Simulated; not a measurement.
# Al3GdB2, revPBE: a self-consistent calculation at fixed positions

Program: an electronic-structure code (development build), plane waves with its own PAW datasets. The cell is a known structure type with other elements put in, at an estimated volume. It was generated, and needn't be a real material.

## Input

Lengths are in Å, energies in eV and positions fractional. Keys for the starting density, mixing and convergence are left out.

```yaml
crystal:
  lattice:
    - [2.627151, 4.550357, 0.0]
    - [-2.627151, 4.550357, 0.0]
    - [0.0, 0.0, 3.135549]
  atoms:
    - { symbol: Al, position: [0.5, 0.5, 0.5] }
    - { symbol: Al, position: [0.5, 0.0, 0.5] }
    - { symbol: Al, position: [0.0, 0.5, 0.5] }
    - { symbol: Gd, position: [0.0, 0.0, 0.0] }
    - { symbol: B, position: [0.3333, 0.3334, 0.0] }
    - { symbol: B, position: [0.6666, 0.6667, 0.0] }
kpoints:
  mp_grid: { grid: [4, 4, 6], shift: [0.0, 0.0, 0.5] }
magnetization:
  spin_polarized: false
scf:
  occupations: { method: fermi_dirac }
  lower_state_search: "off"
hamiltonian:
  pseudopotentials: { kind: paw }
  xc: revpbe
basis:
  ecutwfc: 420
```

## Result

- Free energy: -11265.1090 eV per cell, -1877.5182 eV per atom (its zero depends on the PAW datasets)
- Energy extrapolated to zero smearing: -11264.7669 eV per cell
- Valence electrons: 33
- k-points at the start of the run: 21
- Spin: not polarised

Electrons near each atom are the smooth valence density's integral over a sphere (radii in Å: Al 1.40, Gd 1.40, B 1.15). The spheres may overlap, only waves up to 11 Å⁻¹ are summed, and the values aren't ionic charges.

| Atom | Electrons |
|---|---|
| Al 1 | 2.80 |
| Al 2 | 2.79 |
| Al 3 | 2.79 |
| Gd 4 | 16.11 |
| B 5 | 3.03 |
| B 6 | 3.03 |

Long-wave Fourier components of the smooth valence density, as its integral over the cell times exp(-iG·r), in electrons:

| h k l | d, Å | Re | Im |
|---|---|---|---|
| 1 0 0 | 4.550 | 10.1 | 0.00 |
| 0 1 0 | 4.550 | 10.1 | 0.00 |
| 1 1 0 | 4.550 | 10.1 | 0.00 |
| 0 0 1 | 3.135 | 12.1 | 0.00 |
| 1 -1 0 | 2.627 | 11.4 | 0.00 |
| 1 2 0 | 2.627 | 11.4 | 0.00 |
| 2 1 0 | 2.627 | 11.4 | 0.00 |
| 0 1 1 | 2.582 | 8.22 | 0.00 |
| 0 1 -1 | 2.582 | 8.22 | 0.00 |
| 1 0 1 | 2.582 | 8.22 | 0.00 |
| 1 0 -1 | 2.582 | 8.22 | 0.00 |
| 1 1 1 | 2.582 | 8.22 | 0.00 |
| 1 1 -1 | 2.582 | 8.22 | 0.00 |
| 2 0 0 | 2.275 | 7.02 | 0.00 |

This state isn't known to be the ground state.
